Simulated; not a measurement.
# CaSc, r2SCAN: a self-consistent calculation at fixed positions

Program: an electronic-structure code (development build), plane waves with its own PAW datasets. The cell is a known structure type with other elements put in, at an estimated volume. It was generated, and needn't be a real material.

## Input

Lengths are in Å, energies in eV and positions fractional. Keys for the starting density, mixing and convergence are left out.

```yaml
crystal:
  lattice:
    - [0.0, 2.872408, 2.872408]
    - [2.872408, 0.0, 2.872408]
    - [2.872408, 2.872408, 0.0]
  atoms:
    - { symbol: Ca, position: [0.0, 0.0, 0.0] }
    - { symbol: Sc, position: [0.5, 0.5, 0.5] }
kpoints:
  mp_grid: { grid: [5, 5, 5], shift: [0.0, 0.0, 0.0] }
magnetization:
  spin_polarized: false
scf:
  occupations: { method: gaussian, width: 0.0503 }
  lower_state_search: "off"
hamiltonian:
  pseudopotentials: { kind: paw }
  xc: r2scan
basis:
  ecutwfc: 500
```

## Result

- Free energy: -3960.0023 eV per cell, -1980.0012 eV per atom (its zero depends on the PAW datasets)
- Energy extrapolated to zero smearing: -3960.0007 eV per cell
- Valence electrons: 21
- k-points at the start of the run: 10
- Spin: not polarised

Electrons near each atom are the smooth valence density's integral over a sphere (radii in Å: Ca 1.40, Sc 1.40). The spheres may overlap, only waves up to 11 Å⁻¹ are summed, and the values aren't ionic charges.

| Atom | Electrons |
|---|---|
| Ca 1 | 8.73 |
| Sc 2 | 9.59 |

Long-wave Fourier components of the smooth valence density, as its integral over the cell times exp(-iG·r), in electrons:

| h k l | d, Å | Re | Im |
|---|---|---|---|
| 0 1 0 | 3.317 | -0.74 | 0.00 |
| 1 0 0 | 3.317 | -0.74 | 0.00 |
| 0 0 1 | 3.317 | -0.74 | 0.00 |
| 1 1 1 | 3.317 | -0.74 | 0.00 |
| 0 1 1 | 2.872 | 11.3 | 0.00 |
| 1 0 1 | 2.872 | 11.3 | 0.00 |
| 1 1 0 | 2.872 | 11.3 | 0.00 |
| 0 1 -1 | 2.031 | 7.99 | 0.00 |
| 1 0 -1 | 2.031 | 7.99 | 0.00 |
| 1 1 2 | 2.031 | 7.99 | 0.00 |
| 1 2 1 | 2.031 | 7.99 | 0.00 |
| 1 -1 0 | 2.031 | 7.99 | 0.00 |
| 2 1 1 | 2.031 | 7.99 | 0.00 |
| 0 1 2 | 1.732 | -0.48 | 0.00 |

This state isn't known to be the ground state.
